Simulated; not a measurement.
# Zr4Ag2SeS7, a composed functional: a self-consistent calculation at fixed positions

Program: an electronic-structure code (development build), plane waves with its own PAW datasets. The cell is a crystal's, with a point defect. It was generated, and needn't be a real material.

## Input

Lengths are in Å, energies in eV and positions fractional. Keys for the starting density, mixing and convergence are left out.

```yaml
crystal:
  lattice:
    - [-0.000264, 5.479507, 5.490864]
    - [5.472235, 0.006683, 5.483917]
    - [5.47671, 5.477035, 0.002208]
  atoms:
    - { symbol: Zr, position: [0.636805, 0.618978, 0.620947] }
    - { symbol: Zr, position: [0.11439, 0.639193, 0.617411] }
    - { symbol: Zr, position: [0.604602, 0.612966, 0.156942] }
    - { symbol: Zr, position: [0.622768, 0.120755, 0.615489] }
    - { symbol: Ag, position: [0.00744, 0.999543, 0.983376] }
    - { symbol: Ag, position: [0.257077, 0.225205, 0.256504] }
    - { symbol: Se, position: [0.367853, 0.37607, 0.373312] }
    - { symbol: S, position: [0.393419, 0.871522, 0.872603] }
    - { symbol: S, position: [0.366769, 0.393674, 0.872347] }
    - { symbol: S, position: [0.874536, 0.40485, 0.848851] }
    - { symbol: S, position: [0.882011, 0.338892, 0.39221] }
    - { symbol: S, position: [0.847071, 0.873107, 0.897548] }
    - { symbol: S, position: [0.403253, 0.854043, 0.382376] }
    - { symbol: S, position: [0.840606, 0.883028, 0.383511] }
kpoints:
  mp_grid: { grid: [3, 3, 3], shift: [0.5, 0.5, 0.0] }
magnetization:
  spin_polarized: false
scf:
  occupations: { method: cold, width: 0.1224 }
  lower_state_search: "off"
hamiltonian:
  pseudopotentials: { kind: paw }
  xc: { exchange: rpw86, correlation: pbe }
basis:
  ecutwfc: 420
```

## Result

- Free energy: -44098.7396 eV per cell, -3149.9100 eV per atom (its zero depends on the PAW datasets)
- Energy extrapolated to zero smearing: -44098.7340 eV per cell
- Valence electrons: 144
- k-points at the start of the run: 14
- Spin: not polarised

Electrons near each atom are the smooth valence density's integral over a sphere (radii in Å: Zr 1.40, Ag 1.40, Se 1.40, S 1.32). The spheres may overlap, only waves up to 11 Å⁻¹ are summed, and the values aren't ionic charges.

| Atom | Electrons |
|---|---|
| Zr 1 | 9.86 |
| Zr 2 | 9.77 |
| Zr 3 | 9.85 |
| Zr 4 | 9.85 |
| Ag 5 | 18.12 |
| Ag 6 | 18.29 |
| Se 7 | 15.27 |
| S 8 | 5.41 |
| S 9 | 5.34 |
| S 10 | 5.42 |
| S 11 | 5.40 |
| S 12 | 5.38 |
| S 13 | 5.50 |
| S 14 | 5.43 |

Long-wave Fourier components of the smooth valence density, as its integral over the cell times exp(-iG·r), in electrons:

| h k l | d, Å | Re | Im |
|---|---|---|---|
| 1 0 0 | 6.330 | -5.87 | -9.19 |
| 1 1 1 | 6.330 | 10.3 | -2.74 |
| 0 0 1 | 6.326 | -7.47 | -9.49 |
| 0 1 0 | 6.319 | -1.36 | -8.83 |
| 1 1 0 | 5.486 | -1.09 | 7.01 |
| 1 0 1 | 5.475 | -0.86 | 11.6 |
| 0 1 1 | 5.475 | -0.25 | 9.17 |
| 2 1 1 | 3.879 | 20.3 | 1.14 |
| 1 0 -1 | 3.877 | 38.2 | -6.37 |
| 1 2 1 | 3.874 | 19.9 | 3.59 |
| 1 1 2 | 3.873 | 20.2 | 5.19 |
| 0 1 -1 | 3.872 | 38.0 | 1.38 |
| 1 -1 0 | 3.870 | 37.9 | -0.28 |
| 2 1 0 | 3.309 | 26.6 | 15.5 |

This state isn't known to be the ground state.
